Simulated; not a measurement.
# Co6W2, PBE: a self-consistent calculation at fixed positions

Program: an electronic-structure code (development build), plane waves with its own PAW datasets. The cell matches entry 1524836 of the Crystallography Open Database, at 1.026 times its volume per atom.

## Input

Lengths are in Å, energies in eV and positions fractional. Keys for the starting density, mixing and convergence are left out.

```yaml
crystal:
  lattice:
    - [2.582038, 4.472222, 0.0]
    - [-2.582038, 4.472222, 0.0]
    - [0.0, 0.0, 4.155468]
  atoms:
    - { symbol: Co, position: [0.833, 0.833, 0.25] }
    - { symbol: Co, position: [0.167, 0.666, 0.75] }
    - { symbol: Co, position: [0.334, 0.833, 0.25] }
    - { symbol: Co, position: [0.167, 0.167, 0.75] }
    - { symbol: Co, position: [0.833, 0.334, 0.25] }
    - { symbol: Co, position: [0.666, 0.167, 0.75] }
    - { symbol: W, position: [0.3333, 0.3334, 0.25] }
    - { symbol: W, position: [0.6666, 0.6667, 0.75] }
kpoints:
  mp_grid: { grid: [4, 4, 4], shift: [0.0, 0.0, 0.0] }
magnetization:
  spin_polarized: false
scf:
  occupations: { method: gaussian, width: 0.2558 }
  lower_state_search: "off"
hamiltonian:
  pseudopotentials: { kind: paw }
  xc: pbe
basis:
  ecutwfc: 420
```

## Result

- Free energy: -51527.1961 eV per cell, -6440.8995 eV per atom (its zero depends on the PAW datasets)
- Energy extrapolated to zero smearing: -51527.0628 eV per cell
- Valence electrons: 130
- k-points at the start of the run: 21
- Spin: not polarised

Electrons near each atom are the smooth valence density's integral over a sphere (radii in Å: Co 1.39, W 1.40). The spheres may overlap, only waves up to 11 Å⁻¹ are summed, and the values aren't ionic charges.

| Atom | Electrons |
|---|---|
| Co 1 | 17.16 |
| Co 2 | 17.16 |
| Co 3 | 17.16 |
| Co 4 | 17.16 |
| Co 5 | 17.16 |
| Co 6 | 17.16 |
| W 7 | 12.70 |
| W 8 | 12.70 |

Long-wave Fourier components of the smooth valence density, as its integral over the cell times exp(-iG·r), in electrons:

| h k l | d, Å | Re | Im |
|---|---|---|---|
| 1 1 0 | 4.472 | 4.25 | 0.00 |
| 0 1 0 | 4.472 | 4.24 | 0.00 |
| 1 0 0 | 4.472 | 4.24 | 0.00 |
| 1 1 1 | 3.044 | -9.30 | 0.00 |
| 1 1 -1 | 3.044 | 9.30 | 0.00 |
| 0 1 1 | 3.044 | 9.30 | 0.00 |
| 0 1 -1 | 3.044 | -9.30 | 0.00 |
| 1 0 1 | 3.044 | 9.30 | 0.00 |
| 1 0 -1 | 3.044 | -9.30 | 0.00 |
| 1 2 0 | 2.582 | -11.1 | 0.00 |
| 2 1 0 | 2.582 | -11.1 | 0.00 |
| 1 -1 0 | 2.582 | -11.1 | 0.01 |
| 2 2 0 | 2.236 | -36.1 | 0.00 |
| 0 2 0 | 2.236 | -36.1 | 0.00 |

This state isn't known to be the ground state.
